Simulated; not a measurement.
# Bi2Zn2S8Li4, a composed functional: a self-consistent calculation at fixed positions

Program: an electronic-structure code (development build), plane waves with its own PAW datasets. The cell is a known structure type with other elements put in, at an estimated volume, with no exact symmetry. It was generated, and needn't be a real material.

## Input

Lengths are in Å, energies in eV and positions fractional. Keys for the starting density, mixing and convergence are left out.

```yaml
crystal:
  lattice:
    - [6.59764783, -0.02601266, -0.02490487]
    - [-0.02731826, 6.88353955, -0.01224346]
    - [-0.13296666, -0.01429164, 8.33649492]
  atoms:
    - { symbol: Bi, position: [0.799383, 0.344575, 0.029872] }
    - { symbol: Bi, position: [0.332186, 0.671652, 0.547408] }
    - { symbol: Zn, position: [0.341297, 0.180749, 0.761518] }
    - { symbol: Zn, position: [0.817723, 0.840459, 0.254063] }
    - { symbol: S, position: [0.151726, 0.32853, 0.029912] }
    - { symbol: S, position: [0.687443, 0.673435, 0.504006] }
    - { symbol: S, position: [0.67846, 0.157942, 0.772491] }
    - { symbol: S, position: [0.179379, 0.812554, 0.286679] }
    - { symbol: S, position: [0.699399, 0.658124, 0.025199] }
    - { symbol: S, position: [0.212081, 0.357622, 0.525578] }
    - { symbol: S, position: [0.699601, 0.161945, 0.254006] }
    - { symbol: S, position: [0.189682, 0.825419, 0.745889] }
    - { symbol: Li, position: [0.311375, 0.167171, 0.277473] }
    - { symbol: Li, position: [0.784914, 0.818168, 0.783947] }
    - { symbol: Li, position: [0.298494, 0.677805, 0.002521] }
    - { symbol: Li, position: [0.818349, 0.32965, 0.50965] }
kpoints:
  mp_grid: { grid: [3, 3, 2], shift: [0.0, 0.0, 0.0] }
magnetization:
  spin_polarized: false
scf:
  occupations: { method: fermi_dirac }
  lower_state_search: "off"
hamiltonian:
  pseudopotentials: { kind: paw }
  xc: { exchange: r2scan, correlation: pbe }
basis:
  ecutwfc: 500
```

## Result

- Free energy: -39545.9102 eV per cell, -2471.6194 eV per atom (its zero depends on the PAW datasets)
- Energy extrapolated to zero smearing: -39545.8082 eV per cell
- Valence electrons: 114
- k-points at the start of the run: 10
- Spin: not polarised

Electrons near each atom are the smooth valence density's integral over a sphere (radii in Å: Bi 1.40, Zn 1.40, S 1.32, Li 1.40). The spheres may overlap, only waves up to 11 Å⁻¹ are summed, and the values aren't ionic charges.

| Atom | Electrons |
|---|---|
| Bi 1 | 13.12 |
| Bi 2 | 13.17 |
| Zn 3 | 11.08 |
| Zn 4 | 11.17 |
| S 5 | 5.44 |
| S 6 | 5.42 |
| S 7 | 5.41 |
| S 8 | 5.34 |
| S 9 | 5.57 |
| S 10 | 5.50 |
| S 11 | 5.49 |
| S 12 | 5.57 |
| Li 13 | 2.58 |
| Li 14 | 2.69 |
| Li 15 | 2.55 |
| Li 16 | 2.57 |

Long-wave Fourier components of the smooth valence density, as its integral over the cell times exp(-iG·r), in electrons:

| h k l | d, Å | Re | Im |
|---|---|---|---|
| 0 0 1 | 8.336 | 0.16 | 0.65 |
| 0 1 0 | 6.883 | -3.72 | 1.06 |
| 1 0 0 | 6.596 | -3.00 | 2.43 |
| 0 1 -1 | 5.317 | -10.4 | -16.5 |
| 0 1 1 | 5.298 | 8.97 | -18.6 |
| 1 0 -1 | 5.223 | -11.3 | 30.1 |
| 1 0 1 | 5.124 | 27.5 | 6.60 |
| 1 -1 0 | 4.782 | -2.81 | 0.23 |
| 1 1 0 | 4.744 | 1.90 | 2.01 |
| 1 -1 -1 | 4.169 | -9.15 | -4.94 |
| 0 0 2 | 4.168 | -1.02 | -7.64 |
| 1 1 -1 | 4.153 | -7.70 | -5.20 |
| 1 -1 1 | 4.127 | 0.77 | -13.2 |
| 1 1 1 | 4.094 | -1.03 | -9.21 |

This state isn't known to be the ground state.
